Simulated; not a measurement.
# Ag2O4Cu2Te, PBE with spin-orbit coupling: a self-consistent calculation at fixed positions

Program: an electronic-structure code (development build), plane waves with its own PAW datasets. The cell is a crystal's, with a point defect. It was generated, and needn't be a real material.

## Input

Lengths are in Å, energies in eV and positions fractional. Keys for the starting density, mixing and convergence are left out.

```yaml
crystal:
  lattice:
    - [5.034771, 2.897575, -0.054432]
    - [-1.702496, 2.939558, -0.007592]
    - [-1.738129, 0.941402, 6.863077]
  atoms:
    - { symbol: Ag, position: [0.010365, 0.001249, 0.003833] }
    - { symbol: Ag, position: [0.474722, 0.526925, 0.97431] }
    - { symbol: O, position: [0.043879, 0.882629, 0.31331] }
    - { symbol: O, position: [0.538562, 0.369434, 0.306952] }
    - { symbol: O, position: [0.441743, 0.664229, 0.671265] }
    - { symbol: O, position: [0.936568, 0.155913, 0.674827] }
    - { symbol: Cu, position: [0.233273, 0.212319, 0.508146] }
    - { symbol: Cu, position: [0.773571, 0.74055, 0.502854] }
    - { symbol: Te, position: [0.341118, 0.961485, 0.247488] }
kpoints:
  mp_grid: { grid: [3, 5, 3], shift: [0.5, 0.5, 0.0] }
magnetization:
  noncollinear: true
  spin_orbit: true
scf:
  occupations: { method: fermi_dirac, width: 0.0284 }
hamiltonian:
  pseudopotentials: { kind: paw_fr }
  xc: pbe
basis:
  ecutwfc: 420
```

## Result

- Free energy: -37676.4636 eV per cell, -4186.2737 eV per atom (its zero depends on the PAW datasets)
- Energy extrapolated to zero smearing: -37676.4554 eV per cell
- Valence electrons: 116
- k-points at the start of the run: 23
- Spin: spinor wavefunctions, with every site's spin moment under 0.01 μB

Electrons near each atom are the smooth valence density's integral over a sphere (radii in Å: Ag 1.40, O 0.95, Cu 1.40, Te 1.40). The spheres may overlap, only waves up to 11 Å⁻¹ are summed, and the values aren't ionic charges.

| Atom | Electrons |
|---|---|
| Ag 1 | 18.14 |
| Ag 2 | 18.12 |
| O 3 | 5.73 |
| O 4 | 5.71 |
| O 5 | 5.47 |
| O 6 | 5.46 |
| Cu 7 | 18.49 |
| Cu 8 | 18.17 |
| Te 9 | 14.98 |

Long-wave Fourier components of the smooth valence density, as its integral over the cell times exp(-iG·r), in electrons:

| h k l | d, Å | Re | Im |
|---|---|---|---|
| 0 0 1 | 6.857 | -10.6 | -10.7 |
| 1 0 0 | 5.736 | -2.73 | -15.0 |
| 1 0 -1 | 4.787 | 5.78 | -7.63 |
| 1 0 1 | 4.093 | -12.9 | 0.27 |
| 0 0 2 | 3.428 | 34.6 | -0.33 |
| 0 1 0 | 3.301 | 13.1 | 4.73 |
| 0 1 1 | 3.294 | -0.26 | -10.4 |
| 1 0 -2 | 3.172 | 10.2 | 9.41 |
| 1 -1 -1 | 2.909 | 14.3 | 0.29 |
| 1 1 0 | 2.905 | 8.43 | -13.9 |
| 2 0 0 | 2.868 | 6.05 | 13.2 |
| 1 -1 0 | 2.819 | 50.5 | -6.67 |
| 2 0 -1 | 2.809 | 46.3 | -2.85 |
| 1 1 1 | 2.807 | 45.2 | 5.84 |

This state isn't known to be the ground state.
